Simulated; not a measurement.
# Be3Ge6, r2SCAN: a self-consistent calculation at fixed positions

Program: an electronic-structure code (development build), plane waves with its own PAW datasets. The cell is a known structure type with other elements put in, at an estimated volume. It was generated, and needn't be a real material.

## Input

Lengths are in Å, energies in eV and positions fractional. Keys for the starting density, mixing and convergence are left out.

```yaml
crystal:
  lattice:
    - [4.46123, 0.0, 0.0]
    - [-2.230615, 3.863538, 0.0]
    - [0.0, 0.0, 6.412772]
  atoms:
    - { symbol: Be, position: [0.5, 0.5, 0.16667] }
    - { symbol: Be, position: [0.0, 0.5, 0.83333] }
    - { symbol: Be, position: [0.5, 0.0, 0.5] }
    - { symbol: Ge, position: [0.16559, 0.33118, 0.5] }
    - { symbol: Ge, position: [0.83441, 0.16559, 0.16667] }
    - { symbol: Ge, position: [0.66882, 0.83441, 0.83333] }
    - { symbol: Ge, position: [0.83441, 0.66882, 0.5] }
    - { symbol: Ge, position: [0.16559, 0.83441, 0.16667] }
    - { symbol: Ge, position: [0.33118, 0.16559, 0.83333] }
kpoints:
  mp_grid: { grid: [5, 5, 3], shift: [0.0, 0.0, 0.0] }
magnetization:
  spin_polarized: false
scf:
  occupations: { method: fermi_dirac }
  lower_state_search: "off"
hamiltonian:
  pseudopotentials: { kind: paw }
  xc: r2scan
basis:
  ecutwfc: 500
```

## Result

- Free energy: -26089.2518 eV per cell, -2898.8058 eV per atom (its zero depends on the PAW datasets)
- Energy extrapolated to zero smearing: -26089.2116 eV per cell
- Valence electrons: 90
- k-points at the start of the run: 10
- Spin: not polarised

Electrons near each atom are the smooth valence density's integral over a sphere (radii in Å: Be 1.31, Ge 1.40). The spheres may overlap, only waves up to 11 Å⁻¹ are summed, and the values aren't ionic charges.

| Atom | Electrons |
|---|---|
| Be 1 | 2.02 |
| Be 2 | 2.02 |
| Be 3 | 2.02 |
| Ge 4 | 13.46 |
| Ge 5 | 13.46 |
| Ge 6 | 13.46 |
| Ge 7 | 13.46 |
| Ge 8 | 13.46 |
| Ge 9 | 13.46 |

Long-wave Fourier components of the smooth valence density, as its integral over the cell times exp(-iG·r), in electrons:

| h k l | d, Å | Re | Im |
|---|---|---|---|
| 0 1 0 | 3.864 | 10.5 | 0.00 |
| 1 0 0 | 3.864 | 10.5 | 0.00 |
| 1 -1 0 | 3.864 | 10.5 | 0.00 |
| 0 1 1 | 3.309 | 18.9 | 0.00 |
| 0 1 -1 | 3.309 | 18.9 | 0.00 |
| 1 0 1 | 3.309 | -9.46 | -16.4 |
| 1 0 -1 | 3.309 | -9.46 | 16.4 |
| 1 -1 1 | 3.309 | -9.46 | 16.4 |
| 1 -1 -1 | 3.309 | -9.46 | -16.4 |
| 0 1 2 | 2.467 | -16.6 | 0.00 |
| 0 1 -2 | 2.467 | -16.6 | 0.00 |
| 1 0 2 | 2.467 | 8.28 | -14.3 |
| 1 0 -2 | 2.467 | 8.28 | 14.3 |
| 1 -1 2 | 2.467 | 8.28 | 14.3 |

This state isn't known to be the ground state.
